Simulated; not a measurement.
# Mn2K2P2, LDA with spin-orbit coupling: a self-consistent calculation at fixed positions

Program: an electronic-structure code (development build), plane waves with its own PAW datasets. The cell matches entry 9008331 of the Crystallography Open Database, at 1.034 times its volume per atom.

## Input

Lengths are in Å, energies in eV and positions fractional. Keys for the starting density, mixing and convergence are left out.

```yaml
crystal:
  lattice:
    - [4.32329756, 0.0, 0.0]
    - [0.0, 4.32329756, 0.0]
    - [0.0, 0.0, 7.75463057]
  atoms:
    - { symbol: Mn, position: [0.0, 0.0, 0.0], spin: 4.5, spin_axis: [0.0, 0.0, 1.0] }
    - { symbol: Mn, position: [0.5, 0.5, 0.0], spin: -4.5, spin_axis: [0.0, 0.0, 1.0] }
    - { symbol: K, position: [0.5, 0.0, 0.644] }
    - { symbol: K, position: [0.0, 0.5, 0.356] }
    - { symbol: P, position: [0.5, 0.0, 0.188] }
    - { symbol: P, position: [0.0, 0.5, 0.812] }
kpoints:
  mp_grid: { grid: [4, 4, 3], shift: [0.0, 0.0, 0.0] }
magnetization:
  noncollinear: true
  spin_orbit: true
scf:
  occupations: { method: fermi_dirac }
hamiltonian:
  pseudopotentials: { kind: paw_fr }
  xc: lda
basis:
  ecutwfc: 420
```

## Result

- Free energy: -12128.2711 eV per cell, -2021.3785 eV per atom (its zero depends on the PAW datasets)
- Energy extrapolated to zero smearing: -12128.2642 eV per cell
- Valence electrons: 58
- k-points at the start of the run: 13
- Spin: spinor wavefunctions
- Total spin moment of the cell: about (0.0, 0.0, 0.0) μB

Electrons near each atom are the smooth valence density's integral over a sphere (radii in Å: Mn 1.40, K 1.40, P 1.39). The spheres may overlap, only waves up to 11 Å⁻¹ are summed, and the values aren't ionic charges. The spin moments are the program's own, under a smooth weight round each atom that overlaps its neighbours', so an atom can show some of a neighbour's spin and they needn't add up to the total.

| Atom | Electrons | Spin moment (x, y, z), μB |
|---|---|---|
| Mn 1 | 14.09 | 0.00, 0.00, 3.50 |
| Mn 2 | 14.09 | 0.00, 0.00, -3.50 |
| K 3 | 7.86 | 0.00, 0.00, 0.00 |
| K 4 | 7.86 | 0.00, 0.00, 0.00 |
| P 5 | 4.42 | 0.00, 0.00, 0.00 |
| P 6 | 4.42 | 0.00, 0.00, 0.00 |

Long-wave Fourier components of the smooth valence density, as its integral over the cell times exp(-iG·r), in electrons:

| h k l | d, Å | Re | Im |
|---|---|---|---|
| 0 0 1 | 7.755 | 21.6 | 0.00 |
| 0 0 2 | 3.877 | 16.5 | 0.00 |
| 0 1 1 | 3.776 | 0.00 | 4.40 |
| 0 1 -1 | 3.776 | 0.00 | -4.40 |
| 1 0 1 | 3.776 | 0.00 | -4.40 |
| 1 0 -1 | 3.776 | 0.00 | 4.40 |
| 1 1 0 | 3.057 | 6.85 | 0.00 |
| 1 -1 0 | 3.057 | 6.85 | 0.00 |
| 0 1 2 | 2.886 | 0.00 | -11.7 |
| 0 1 -2 | 2.886 | 0.00 | 11.7 |
| 1 0 2 | 2.886 | 0.00 | 11.7 |
| 1 0 -2 | 2.886 | 0.00 | -11.7 |
| 1 1 1 | 2.844 | 24.8 | 0.00 |
| 1 1 -1 | 2.844 | 24.8 | 0.00 |

This state isn't known to be the ground state.
